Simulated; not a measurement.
# As2PrNi2, r2SCAN: a self-consistent calculation at fixed positions

Program: an electronic-structure code (development build), plane waves with its own PAW datasets. The cell is a known structure type with other elements put in, then strained and with its atoms displaced. It was generated, and needn't be a real material.

## Input

Lengths are in Å, energies in eV and positions fractional. Keys for the starting density, mixing and convergence are left out.

```yaml
crystal:
  lattice:
    - [0.114643, 4.084928, 0.062937]
    - [4.197556, 0.114643, -0.097718]
    - [2.266908, 2.028417, -4.502172]
  atoms:
    - { symbol: As, position: [0.413599, 0.379705, 0.283078] }
    - { symbol: As, position: [0.633841, 0.60344, 0.700551] }
    - { symbol: Pr, position: [0.021695, 0.01581, 0.00457] }
    - { symbol: Ni, position: [0.787239, 0.168057, 0.497544] }
    - { symbol: Ni, position: [0.279371, 0.752072, 0.486351] }
kpoints:
  mp_grid: { grid: [5, 5, 4], shift: [0.0, 0.0, 0.0] }
magnetization:
  spin_polarized: false
scf:
  occupations: { method: tetrahedron }
  lower_state_search: standard
hamiltonian:
  pseudopotentials: { kind: paw }
  xc: r2scan
basis:
  ecutwfc: 500
```

## Result

- Free energy: -28370.2634 eV per cell, -5674.0527 eV per atom (its zero depends on the PAW datasets)
- Valence electrons: 79
- k-points at the start of the run: 51
- Spin: not polarised

Electrons near each atom are the smooth valence density's integral over a sphere (radii in Å: As 1.40, Pr 1.40, Ni 1.38). The spheres may overlap, only waves up to 11 Å⁻¹ are summed, and the values aren't ionic charges.

| Atom | Electrons |
|---|---|
| As 1 | 14.63 |
| As 2 | 14.82 |
| Pr 3 | 10.49 |
| Ni 4 | 18.38 |
| Ni 5 | 18.43 |

Long-wave Fourier components of the smooth valence density, as its integral over the cell times exp(-iG·r), in electrons:

| h k l | d, Å | Re | Im |
|---|---|---|---|
| 0 0 1 | 4.479 | -29.2 | -2.17 |
| 0 1 1 | 3.868 | -8.95 | -4.08 |
| 1 0 0 | 3.760 | -9.44 | 1.47 |
| 0 1 0 | 3.725 | -2.57 | 0.28 |
| 1 0 1 | 3.666 | -4.13 | 0.03 |
| 1 1 1 | 3.008 | -3.09 | -4.80 |
| 1 -1 0 | 2.843 | 1.20 | 7.35 |
| 1 1 2 | 2.510 | 16.8 | 2.24 |
| 0 1 2 | 2.490 | 25.6 | 3.70 |
| 1 1 0 | 2.485 | 30.9 | -0.21 |
| 1 -1 -1 | 2.464 | 20.5 | -10.6 |
| 1 0 -1 | 2.449 | 18.0 | -3.29 |
| 0 1 -1 | 2.377 | 10.6 | -1.64 |
| 1 0 2 | 2.372 | 22.4 | -1.72 |

This state isn't known to be the ground state.
